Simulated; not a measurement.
# Sc2Cu2, r2SCAN: a self-consistent calculation at fixed positions

Program: an electronic-structure code (development build), plane waves with its own PAW datasets. The cell is strained, with displaced atoms. It was generated, and needn't be a real material.

## Input

Lengths are in Å, energies in eV and positions fractional. Keys for the starting density, mixing and convergence are left out.

```yaml
crystal:
  lattice:
    - [6.652242, -0.072268, 0.053003]
    - [-0.036134, 3.196257, -0.126294]
    - [0.026502, -0.126294, 3.288584]
  atoms:
    - { symbol: Sc, position: [0.252034, 0.531057, 0.480336] }
    - { symbol: Sc, position: [0.754432, 0.517241, 0.534388] }
    - { symbol: Cu, position: [0.009972, 0.016339, 0.012293] }
    - { symbol: Cu, position: [0.520282, 0.954798, 0.995534] }
kpoints:
  mp_grid: { grid: [3, 6, 6], shift: [0.0, 0.0, 0.0] }
magnetization:
  spin_polarized: false
scf:
  occupations: { method: tetrahedron }
  lower_state_search: "off"
hamiltonian:
  pseudopotentials: { kind: paw }
  xc: r2scan
basis:
  ecutwfc: 500
```

## Result

- Free energy: -17544.4923 eV per cell, -4386.1231 eV per atom (its zero depends on the PAW datasets)
- Valence electrons: 60
- k-points at the start of the run: 56
- Spin: not polarised

Electrons near each atom are the smooth valence density's integral over a sphere (radii in Å: Sc 1.40, Cu 1.40). The spheres may overlap, only waves up to 11 Å⁻¹ are summed, and the values aren't ionic charges.

| Atom | Electrons |
|---|---|
| Sc 1 | 9.48 |
| Sc 2 | 9.50 |
| Cu 3 | 18.57 |
| Cu 4 | 18.58 |

Long-wave Fourier components of the smooth valence density, as its integral over the cell times exp(-iG·r), in electrons:

| h k l | d, Å | Re | Im |
|---|---|---|---|
| 1 0 0 | 6.650 | 0.26 | 1.16 |
| 2 0 0 | 3.325 | 16.3 | -5.23 |
| 0 0 1 | 3.281 | 17.0 | -0.12 |
| 0 1 0 | 3.188 | 16.3 | 4.69 |
| 1 0 1 | 2.960 | -2.25 | -0.46 |
| 1 0 -1 | 2.925 | 2.14 | 2.50 |
| 1 -1 0 | 2.899 | 0.59 | 6.26 |
| 1 1 0 | 2.852 | 0.41 | -4.67 |
| 0 1 -1 | 2.381 | 34.9 | 1.90 |
| 2 0 1 | 2.353 | 34.5 | -6.26 |
| 2 -1 0 | 2.326 | 33.2 | -5.71 |
| 2 0 -1 | 2.318 | 34.3 | -4.09 |
| 2 1 0 | 2.277 | 34.0 | -4.28 |
| 1 -1 1 | 2.260 | 2.97 | 4.35 |

This state isn't known to be the ground state.
